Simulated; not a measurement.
# Cs4Si2As4, PBE: a self-consistent calculation at fixed positions

Program: an electronic-structure code (development build), plane waves with its own PAW datasets. The cell is a known structure type with other elements put in, then strained and with its atoms displaced. It was generated, and needn't be a real material.

## Input

Lengths are in Å, energies in eV and positions fractional. Keys for the starting density, mixing and convergence are left out.

```yaml
crystal:
  lattice:
    - [0.007035, -0.074735, 6.241501]
    - [7.216343, -3.964584, 3.173773]
    - [7.090588, 3.739824, -3.157733]
  atoms:
    - { symbol: Cs, position: [0.330411, 0.009641, 0.688743] }
    - { symbol: Cs, position: [0.670493, 0.981002, 0.313784] }
    - { symbol: Cs, position: [0.164052, 0.691525, 0.01018] }
    - { symbol: Cs, position: [0.840807, 0.312615, 0.979985] }
    - { symbol: Si, position: [0.250164, 0.499362, 0.504642] }
    - { symbol: Si, position: [0.74807, 0.501321, 0.49808] }
    - { symbol: As, position: [0.349403, 0.737938, 0.435492] }
    - { symbol: As, position: [0.64778, 0.262368, 0.559103] }
    - { symbol: As, position: [0.147039, 0.435188, 0.73703] }
    - { symbol: As, position: [0.846355, 0.563303, 0.261616] }
kpoints:
  mp_grid: { grid: [4, 3, 3], shift: [0.0, 0.0, 0.0] }
magnetization:
  spin_polarized: false
scf:
  occupations: { method: fermi_dirac }
  lower_state_search: "off"
hamiltonian:
  pseudopotentials: { kind: paw }
  xc: pbe
basis:
  ecutwfc: 420
```

## Result

- Free energy: -43383.3911 eV per cell, -4338.3391 eV per atom (its zero depends on the PAW datasets)
- Energy extrapolated to zero smearing: -43383.3905 eV per cell
- Valence electrons: 104
- k-points at the start of the run: 19
- Spin: not polarised

Electrons near each atom are the smooth valence density's integral over a sphere (radii in Å: Cs 1.40, Si 1.40, As 1.40). The spheres may overlap, only waves up to 11 Å⁻¹ are summed, and the values aren't ionic charges.

| Atom | Electrons |
|---|---|
| Cs 1 | 6.70 |
| Cs 2 | 6.70 |
| Cs 3 | 6.70 |
| Cs 4 | 6.70 |
| Si 5 | 3.73 |
| Si 6 | 3.79 |
| As 7 | 14.27 |
| As 8 | 14.24 |
| As 9 | 14.35 |
| As 10 | 14.31 |

Long-wave Fourier components of the smooth valence density, as its integral over the cell times exp(-iG·r), in electrons:

| h k l | d, Å | Re | Im |
|---|---|---|---|
| 0 1 1 | 7.151 | 23.5 | 0.09 |
| 0 1 0 | 6.818 | -25.1 | 0.37 |
| 0 0 1 | 6.643 | -25.3 | 0.07 |
| 1 1 0 | 5.723 | 0.26 | -0.81 |
| 1 0 -1 | 5.716 | -0.33 | -0.96 |
| 1 1 -1 | 4.886 | -0.49 | -0.11 |
| 1 0 0 | 4.774 | 0.33 | 0.10 |
| 0 2 1 | 4.100 | -11.2 | -0.02 |
| 1 2 0 | 4.075 | 19.8 | 0.84 |
| 1 -1 -1 | 4.004 | 19.1 | 0.67 |
| 1 0 -2 | 3.995 | -19.0 | 0.08 |
| 0 1 2 | 3.987 | -10.2 | -0.42 |
| 1 1 1 | 3.937 | -19.0 | -0.70 |
| 0 1 -1 | 3.813 | -19.2 | 0.16 |

This state isn't known to be the ground state.
